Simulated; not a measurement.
# K3GaF6, PBE: a self-consistent calculation at fixed positions

Program: an electronic-structure code (development build), plane waves with its own PAW datasets. The cell is strained, with displaced atoms. It was generated, and needn't be a real material.

## Input

Lengths are in Å, energies in eV and positions fractional. Keys for the starting density, mixing and convergence are left out.

```yaml
crystal:
  lattice:
    - [-0.012168, 4.459811, 4.421132]
    - [4.423746, -0.003148, 4.412112]
    - [4.406213, 4.433259, 0.014385]
  atoms:
    - { symbol: K, position: [0.266319, 0.231793, 0.262222] }
    - { symbol: K, position: [0.750754, 0.735145, 0.751455] }
    - { symbol: K, position: [0.988579, 0.985907, 0.01667] }
    - { symbol: Ga, position: [0.470075, 0.527695, 0.506852] }
    - { symbol: F, position: [0.709681, 0.285056, 0.315258] }
    - { symbol: F, position: [0.273523, 0.70607, 0.310019] }
    - { symbol: F, position: [0.282561, 0.70177, 0.715382] }
    - { symbol: F, position: [0.715024, 0.264732, 0.726668] }
    - { symbol: F, position: [0.291766, 0.270953, 0.711421] }
    - { symbol: F, position: [0.700451, 0.709054, 0.284399] }
kpoints:
  mp_grid: { grid: [4, 4, 4], shift: [0.5, 0.0, 0.0] }
magnetization:
  spin_polarized: false
scf:
  occupations: { method: fermi_dirac }
  lower_state_search: "off"
hamiltonian:
  pseudopotentials: { kind: paw }
  xc: pbe
basis:
  ecutwfc: 420
```

## Result

- Free energy: -13256.7790 eV per cell, -1325.6779 eV per atom (its zero depends on the PAW datasets)
- Energy extrapolated to zero smearing: -13256.7790 eV per cell
- Valence electrons: 82
- k-points at the start of the run: 32
- Spin: not polarised

Electrons near each atom are the smooth valence density's integral over a sphere (radii in Å: K 1.40, Ga 1.40, F 0.96). The spheres may overlap, only waves up to 11 Å⁻¹ are summed, and the values aren't ionic charges.

| Atom | Electrons |
|---|---|
| K 1 | 7.78 |
| K 2 | 7.78 |
| K 3 | 7.91 |
| Ga 4 | 14.08 |
| F 5 | 6.72 |
| F 6 | 6.78 |
| F 7 | 6.81 |
| F 8 | 6.70 |
| F 9 | 6.72 |
| F 10 | 6.75 |

Long-wave Fourier components of the smooth valence density, as its integral over the cell times exp(-iG·r), in electrons:

| h k l | d, Å | Re | Im |
|---|---|---|---|
| 1 0 0 | 5.129 | -13.5 | -1.64 |
| 0 1 0 | 5.115 | -11.9 | 1.83 |
| 1 1 1 | 5.111 | -14.0 | 0.44 |
| 0 0 1 | 5.088 | -14.8 | 0.52 |
| 1 0 1 | 4.448 | 17.9 | 3.03 |
| 0 1 1 | 4.421 | 18.6 | -1.87 |
| 1 1 0 | 4.409 | 18.0 | 2.03 |
| 1 -1 0 | 3.146 | 14.9 | 1.82 |
| 2 1 1 | 3.140 | 16.0 | -0.16 |
| 1 1 2 | 3.125 | 17.3 | 2.15 |
| 1 2 1 | 3.124 | 16.3 | -0.51 |
| 0 1 -1 | 3.123 | 15.4 | 0.29 |
| 1 0 -1 | 3.120 | 16.2 | 3.32 |
| 2 0 1 | 2.687 | -1.12 | -3.21 |

This state isn't known to be the ground state.
